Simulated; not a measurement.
# Cu2Na2Te2, a composed functional: a self-consistent calculation at fixed positions

Program: an electronic-structure code (development build), plane waves with its own PAW datasets. The cell matches entry 7221371 of the Crystallography Open Database, at 1.019 times its volume per atom.

## Input

Lengths are in Å, energies in eV and positions fractional. Keys for the starting density, mixing and convergence are left out.

```yaml
crystal:
  lattice:
    - [4.406974, 0.0, 0.0]
    - [0.0, 4.406974, 0.0]
    - [0.0, 0.0, 7.153786]
  atoms:
    - { symbol: Cu, position: [0.75, 0.25, 0.5] }
    - { symbol: Cu, position: [0.25, 0.75, 0.5] }
    - { symbol: Na, position: [0.25, 0.25, 0.166] }
    - { symbol: Na, position: [0.75, 0.75, 0.834] }
    - { symbol: Te, position: [0.25, 0.25, 0.723] }
    - { symbol: Te, position: [0.75, 0.75, 0.277] }
kpoints:
  mp_grid: { grid: [4, 4, 3], shift: [0.5, 0.5, 0.5] }
magnetization:
  spin_polarized: false
scf:
  occupations: { method: fermi_dirac, width: 0.0415 }
  lower_state_search: "off"
hamiltonian:
  pseudopotentials: { kind: paw }
  xc: { exchange: r2scan, correlation: pbesol }
basis:
  ecutwfc: 500
```

## Result

- Free energy: -30265.2185 eV per cell, -5044.2031 eV per atom (its zero depends on the PAW datasets)
- Energy extrapolated to zero smearing: -30265.2185 eV per cell
- Valence electrons: 88
- k-points at the start of the run: 6
- Spin: not polarised

Electrons near each atom are the smooth valence density's integral over a sphere (radii in Å: Cu 1.40, Na 1.40, Te 1.40). The spheres may overlap, only waves up to 11 Å⁻¹ are summed, and the values aren't ionic charges.

| Atom | Electrons |
|---|---|
| Cu 1 | 18.45 |
| Cu 2 | 18.45 |
| Na 3 | 8.26 |
| Na 4 | 8.26 |
| Te 5 | 14.21 |
| Te 6 | 14.21 |

Long-wave Fourier components of the smooth valence density, as its integral over the cell times exp(-iG·r), in electrons:

| h k l | d, Å | Re | Im |
|---|---|---|---|
| 0 0 1 | 7.154 | -32.5 | 0.00 |
| 0 1 1 | 3.752 | 9.63 | 0.00 |
| 0 1 -1 | 3.752 | -9.63 | 0.00 |
| 1 0 1 | 3.752 | 9.63 | 0.00 |
| 1 0 -1 | 3.752 | -9.63 | 0.00 |
| 0 0 2 | 3.577 | 3.79 | 0.00 |
| 1 1 0 | 3.116 | -3.20 | 0.00 |
| 1 -1 0 | 3.116 | 3.20 | 0.00 |
| 1 1 1 | 2.857 | -32.2 | 0.00 |
| 1 1 -1 | 2.857 | -32.2 | 0.00 |
| 1 -1 1 | 2.857 | 32.2 | 0.00 |
| 1 -1 -1 | 2.857 | 32.2 | 0.00 |
| 0 1 2 | 2.777 | -16.9 | 0.00 |
| 0 1 -2 | 2.777 | 16.9 | 0.00 |

This state isn't known to be the ground state.
